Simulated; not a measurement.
# S8Cu4Hg2Ge2, a composed functional: a self-consistent calculation at fixed positions

Program: an electronic-structure code (development build), plane waves with its own PAW datasets. The cell is a known structure type with other elements put in, at an estimated volume. It was generated, and needn't be a real material.

## Input

Lengths are in Å, energies in eV and positions fractional. Keys for the starting density, mixing and convergence are left out.

```yaml
crystal:
  lattice:
    - [7.716697, 0.0, 0.0]
    - [0.0, 6.576046, 0.0]
    - [0.0, 0.0, 6.319224]
  atoms:
    - { symbol: S, position: [0.226, 0.344, 0.359] }
    - { symbol: S, position: [0.274, 0.656, 0.859] }
    - { symbol: S, position: [0.774, 0.344, 0.359] }
    - { symbol: S, position: [0.726, 0.656, 0.859] }
    - { symbol: S, position: [0.0, 0.199, 0.838] }
    - { symbol: S, position: [0.5, 0.801, 0.338] }
    - { symbol: Cu, position: [0.252, 0.324, 0.0] }
    - { symbol: Cu, position: [0.248, 0.676, 0.5] }
    - { symbol: Cu, position: [0.748, 0.324, 0.0] }
    - { symbol: Cu, position: [0.752, 0.676, 0.5] }
    - { symbol: S, position: [0.0, 0.851, 0.394] }
    - { symbol: S, position: [0.5, 0.149, 0.894] }
    - { symbol: Hg, position: [0.0, 0.848, 0.995] }
    - { symbol: Hg, position: [0.5, 0.152, 0.495] }
    - { symbol: Ge, position: [0.0, 0.179, 0.49] }
    - { symbol: Ge, position: [0.5, 0.821, 0.99] }
kpoints:
  mp_grid: { grid: [3, 3, 3], shift: [0.0, 0.5, 0.5] }
magnetization:
  spin_polarized: false
scf:
  occupations: { method: fermi_dirac, width: 0.0176 }
  lower_state_search: "off"
hamiltonian:
  pseudopotentials: { kind: paw }
  xc:
    exchange: { pbe: { weight: 1.0, kappa: 0.552, mu: 0.2681 } }
    correlation: lda
basis:
  ecutwfc: 420
```

## Result

- Free energy: -70710.3271 eV per cell, -4419.3954 eV per atom (its zero depends on the PAW datasets)
- Energy extrapolated to zero smearing: -70710.3271 eV per cell
- Valence electrons: 192
- k-points at the start of the run: 8
- Spin: not polarised

Electrons near each atom are the smooth valence density's integral over a sphere (radii in Å: S 1.32, Cu 1.40, Hg 1.40, Ge 1.40). The spheres may overlap, only waves up to 11 Å⁻¹ are summed, and the values aren't ionic charges.

| Atom | Electrons |
|---|---|
| S 1 | 5.49 |
| S 2 | 5.49 |
| S 3 | 5.49 |
| S 4 | 5.49 |
| S 5 | 5.53 |
| S 6 | 5.53 |
| Cu 7 | 18.70 |
| Cu 8 | 18.70 |
| Cu 9 | 18.70 |
| Cu 10 | 18.70 |
| S 11 | 5.50 |
| S 12 | 5.50 |
| Hg 13 | 18.60 |
| Hg 14 | 18.60 |
| Ge 15 | 13.43 |
| Ge 16 | 13.43 |

Long-wave Fourier components of the smooth valence density, as its integral over the cell times exp(-iG·r), in electrons:

| h k l | d, Å | Re | Im |
|---|---|---|---|
| 0 1 0 | 6.576 | -2.53 | 0.00 |
| 1 1 0 | 5.005 | 0.00 | 2.96 |
| 1 -1 0 | 5.005 | 0.00 | -2.96 |
| 1 0 1 | 4.889 | 4.57 | -0.45 |
| 1 0 -1 | 4.889 | 4.57 | 0.45 |
| 0 1 1 | 4.556 | -1.94 | -13.8 |
| 0 1 -1 | 4.556 | 1.94 | -13.8 |
| 1 1 1 | 3.924 | 6.75 | 0.24 |
| 1 1 -1 | 3.924 | 6.75 | -0.24 |
| 1 -1 1 | 3.924 | 6.75 | 0.24 |
| 1 -1 -1 | 3.924 | 6.75 | -0.24 |
| 2 0 0 | 3.858 | -12.4 | 0.00 |
| 2 1 0 | 3.328 | 63.9 | 0.00 |
| 2 -1 0 | 3.328 | 63.9 | 0.00 |

This state isn't known to be the ground state.
